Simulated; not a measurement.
# Cl, PBE: a self-consistent calculation at fixed positions

Program: an electronic-structure code (development build), plane waves with its own PAW datasets. The system is an isolated atom, molecule or cluster in a periodic box.

## Input

Lengths are in Å, energies in eV and positions fractional. Keys for the starting density, mixing and convergence are left out.

```yaml
crystal:
  lattice:
    - [10.848436, 0.0, 0.0]
    - [0.0, 10.848436, 0.0]
    - [0.0, 0.0, 10.848436]
  atoms:
    - { symbol: Cl, position: [0.5, 0.5, 0.5], spin: 1.0 }
kpoints:
  mp_grid: { grid: [1, 1, 1], shift: [0.0, 0.0, 0.0] }
magnetization:
  spin_polarized: true
scf:
  occupations: { method: fermi_dirac, width: 0.02 }
hamiltonian:
  pseudopotentials: { kind: paw }
  xc: pbe
basis:
  ecutwfc: 420
```

## Result

- Free energy: -1078.0162 eV per cell, -1078.0162 eV per atom (its zero depends on the PAW datasets)
- Energy extrapolated to zero smearing: -1078.0162 eV per cell
- Valence electrons: 7
- k-points at the start of the run: 1 (the crystal's symmetry wasn't imposed)
- Spin: collinear
- Total spin moment of the cell: about 1.0 μB

Electrons near each atom are the smooth valence density's integral over a sphere (radii in Å: Cl 1.28). The spheres may overlap, only waves up to 11 Å⁻¹ are summed, and the values aren't ionic charges. The spin moments are the program's own, from other spheres that don't overlap.

| Atom | Electrons | Spin moment, μB |
|---|---|---|
| Cl 1 | 5.82 | 1.00 |

Long-wave Fourier components of the smooth valence density, as its integral over the cell times exp(-iG·r), in electrons:

| h k l | d, Å | Re | Im |
|---|---|---|---|
| 0 0 1 | 10.848 | -6.62 | 0.00 |
| 0 1 0 | 10.848 | -6.61 | 0.00 |
| 1 0 0 | 10.848 | -6.59 | 0.00 |
| 0 1 1 | 7.671 | 6.20 | 0.00 |
| 0 1 -1 | 7.671 | 6.31 | 0.00 |
| 1 0 1 | 7.671 | 6.20 | 0.00 |
| 1 0 -1 | 7.671 | 6.26 | 0.00 |
| 1 1 0 | 7.671 | 6.25 | 0.00 |
| 1 -1 0 | 7.671 | 6.20 | 0.00 |
| 1 1 1 | 6.263 | -5.84 | 0.00 |
| 1 1 -1 | 6.263 | -6.00 | 0.00 |
| 1 -1 1 | 6.263 | -5.89 | 0.00 |
| 1 -1 -1 | 6.263 | -5.84 | 0.00 |
| 0 0 2 | 5.424 | 5.61 | 0.00 |

This state isn't known to be the ground state.
